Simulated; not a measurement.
# AuC4H12, PBE: a self-consistent calculation at fixed positions

Program: an electronic-structure code (development build), plane waves with its own PAW datasets. The system is an isolated atom, molecule or cluster in a periodic box.

## Input

Lengths are in Å, energies in eV and positions fractional. Keys for the starting density, mixing and convergence are left out.

```yaml
crystal:
  lattice:
    - [12.449614, 0.0, 0.0]
    - [0.0, 12.449614, 0.0]
    - [0.0, 0.0, 12.449614]
  atoms:
    - { symbol: Au, position: [0.5, 0.5, 0.5] }
    - { symbol: C, position: [0.653798177, 0.5, 0.5] }
    - { symbol: H, position: [0.682690639, 0.5, 0.582648281] }
    - { symbol: H, position: [0.682690639, 0.428424489, 0.458675859] }
    - { symbol: H, position: [0.682690639, 0.571575511, 0.458675859] }
    - { symbol: C, position: [0.5, 0.653798177, 0.5] }
    - { symbol: H, position: [0.5, 0.682690639, 0.582648281] }
    - { symbol: H, position: [0.571575511, 0.682690639, 0.458675859] }
    - { symbol: H, position: [0.428424489, 0.682690639, 0.458675859] }
    - { symbol: C, position: [0.346201823, 0.5, 0.5] }
    - { symbol: H, position: [0.317309361, 0.5, 0.582648281] }
    - { symbol: H, position: [0.317309361, 0.571575511, 0.458675859] }
    - { symbol: H, position: [0.317309361, 0.428424489, 0.458675859] }
    - { symbol: C, position: [0.5, 0.346201823, 0.5] }
    - { symbol: H, position: [0.5, 0.317309361, 0.582648281] }
    - { symbol: H, position: [0.428424489, 0.317309361, 0.458675859] }
    - { symbol: H, position: [0.571575511, 0.317309361, 0.458675859] }
kpoints:
  mp_grid: { grid: [1, 1, 1], shift: [0.0, 0.0, 0.0] }
magnetization:
  spin_polarized: true
scf:
  occupations: { method: gaussian, width: 0.1303 }
hamiltonian:
  pseudopotentials: { kind: paw }
  xc: pbe
basis:
  ecutwfc: 420
```

## Result

- Free energy: -14340.4468 eV per cell, -843.5557 eV per atom (its zero depends on the PAW datasets)
- Energy extrapolated to zero smearing: -14340.4100 eV per cell
- Valence electrons: 47
- k-points at the start of the run: 1
- Spin: collinear
- Total spin moment of the cell: about 1.0 μB

Electrons near each atom are the smooth valence density's integral over a sphere (radii in Å: Au 1.40, C 1.06, H 0.66). The spheres may overlap, only waves up to 11 Å⁻¹ are summed, and the values aren't ionic charges. The spin moments are the program's own, from other spheres that don't overlap.

| Atom | Electrons | Spin moment, μB |
|---|---|---|
| Au 1 | 18.94 | 0.00 |
| C 2 | 4.57 | 0.05 |
| H 3 | 0.87 | 0.00 |
| H 4 | 0.88 | 0.00 |
| H 5 | 0.88 | 0.00 |
| C 6 | 4.57 | 0.05 |
| H 7 | 0.87 | 0.00 |
| H 8 | 0.88 | 0.00 |
| H 9 | 0.88 | 0.00 |
| C 10 | 4.57 | 0.05 |
| H 11 | 0.87 | 0.00 |
| H 12 | 0.88 | 0.00 |
| H 13 | 0.88 | 0.00 |
| C 14 | 4.57 | 0.05 |
| H 15 | 0.87 | 0.00 |
| H 16 | 0.88 | 0.00 |
| H 17 | 0.88 | 0.00 |

Long-wave Fourier components of the smooth valence density, as its integral over the cell times exp(-iG·r), in electrons:

| h k l | d, Å | Re | Im |
|---|---|---|---|
| 0 0 1 | 12.450 | -44.9 | -0.07 |
| 0 1 0 | 12.450 | -38.4 | 0.00 |
| 1 0 0 | 12.450 | -38.4 | 0.00 |
| 0 1 1 | 8.803 | 36.8 | -0.03 |
| 0 1 -1 | 8.803 | 36.8 | 0.03 |
| 1 0 1 | 8.803 | 36.8 | -0.03 |
| 1 0 -1 | 8.803 | 36.8 | 0.03 |
| 1 1 0 | 8.803 | 30.7 | 0.00 |
| 1 -1 0 | 8.803 | 30.7 | 0.00 |
| 1 1 1 | 7.188 | -29.5 | 0.04 |
| 1 1 -1 | 7.188 | -29.5 | -0.04 |
| 1 -1 1 | 7.188 | -29.5 | 0.04 |
| 1 -1 -1 | 7.188 | -29.5 | -0.04 |
| 0 0 2 | 6.225 | 39.1 | 0.43 |

This state isn't known to be the ground state.
